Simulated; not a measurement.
# Ga2Ti6, r2SCAN with spin-orbit coupling: a self-consistent calculation at fixed positions

Program: an electronic-structure code (development build), plane waves with its own PAW datasets. The cell is strained, with displaced atoms. It was generated, and needn't be a real material.

## Input

Lengths are in Å, energies in eV and positions fractional. Keys for the starting density, mixing and convergence are left out.

```yaml
crystal:
  lattice:
    - [5.803889, -0.022048, 0.00085]
    - [-2.921039, 4.997079, 0.003507]
    - [0.000686, 0.003665, 4.66342]
  atoms:
    - { symbol: Ga, position: [0.342048, 0.64833, 0.255551] }
    - { symbol: Ga, position: [0.675698, 0.324856, 0.760447] }
    - { symbol: Ti, position: [0.798171, 0.659023, 0.242159] }
    - { symbol: Ti, position: [0.133888, 0.7946, 0.72291] }
    - { symbol: Ti, position: [0.328894, 0.15999, 0.273567] }
    - { symbol: Ti, position: [0.166902, 0.360584, 0.777873] }
    - { symbol: Ti, position: [0.825747, 0.161631, 0.249596] }
    - { symbol: Ti, position: [0.67828, 0.847763, 0.764014] }
kpoints:
  mp_grid: { grid: [4, 4, 4], shift: [0.0, 0.0, 0.5] }
magnetization:
  noncollinear: true
  spin_orbit: true
scf:
  occupations: { method: fermi_dirac, width: 0.0592 }
hamiltonian:
  pseudopotentials: { kind: paw_fr }
  xc: r2scan
basis:
  ecutwfc: 500
```

## Result

- Free energy: -22599.2430 eV per cell, -2824.9054 eV per atom (its zero depends on the PAW datasets)
- Energy extrapolated to zero smearing: -22599.2062 eV per cell
- Valence electrons: 98
- k-points at the start of the run: 32
- Spin: spinor wavefunctions, with every site's spin moment under 0.01 μB

Electrons near each atom are the smooth valence density's integral over a sphere (radii in Å: Ga 1.40, Ti 1.40). The spheres may overlap, only waves up to 11 Å⁻¹ are summed, and the values aren't ionic charges.

| Atom | Electrons |
|---|---|
| Ga 1 | 12.30 |
| Ga 2 | 12.27 |
| Ti 3 | 10.94 |
| Ti 4 | 10.91 |
| Ti 5 | 10.83 |
| Ti 6 | 10.95 |
| Ti 7 | 10.90 |
| Ti 8 | 10.93 |

Long-wave Fourier components of the smooth valence density, as its integral over the cell times exp(-iG·r), in electrons:

| h k l | d, Å | Re | Im |
|---|---|---|---|
| 1 -1 0 | 5.033 | -1.55 | 3.33 |
| 1 0 0 | 5.000 | -1.26 | 3.14 |
| 0 1 0 | 4.986 | -4.58 | 0.56 |
| 0 0 1 | 4.663 | 0.32 | -0.22 |
| 1 -1 -1 | 3.422 | -2.12 | 7.99 |
| 1 -1 1 | 3.420 | 4.06 | -1.88 |
| 1 0 1 | 3.412 | -3.43 | 7.21 |
| 0 1 1 | 3.409 | -0.12 | -2.37 |
| 1 0 -1 | 3.408 | 3.57 | -1.66 |
| 0 1 -1 | 3.403 | -3.46 | -0.34 |
| 2 -1 0 | 2.902 | 3.08 | -0.88 |
| 1 -2 0 | 2.894 | 4.14 | -4.77 |
| 1 1 0 | 2.875 | 3.67 | 4.15 |
| 2 -2 0 | 2.516 | -26.7 | 0.49 |

A later search on this cell and these settings reached a lower state, so the state above isn't the ground state.
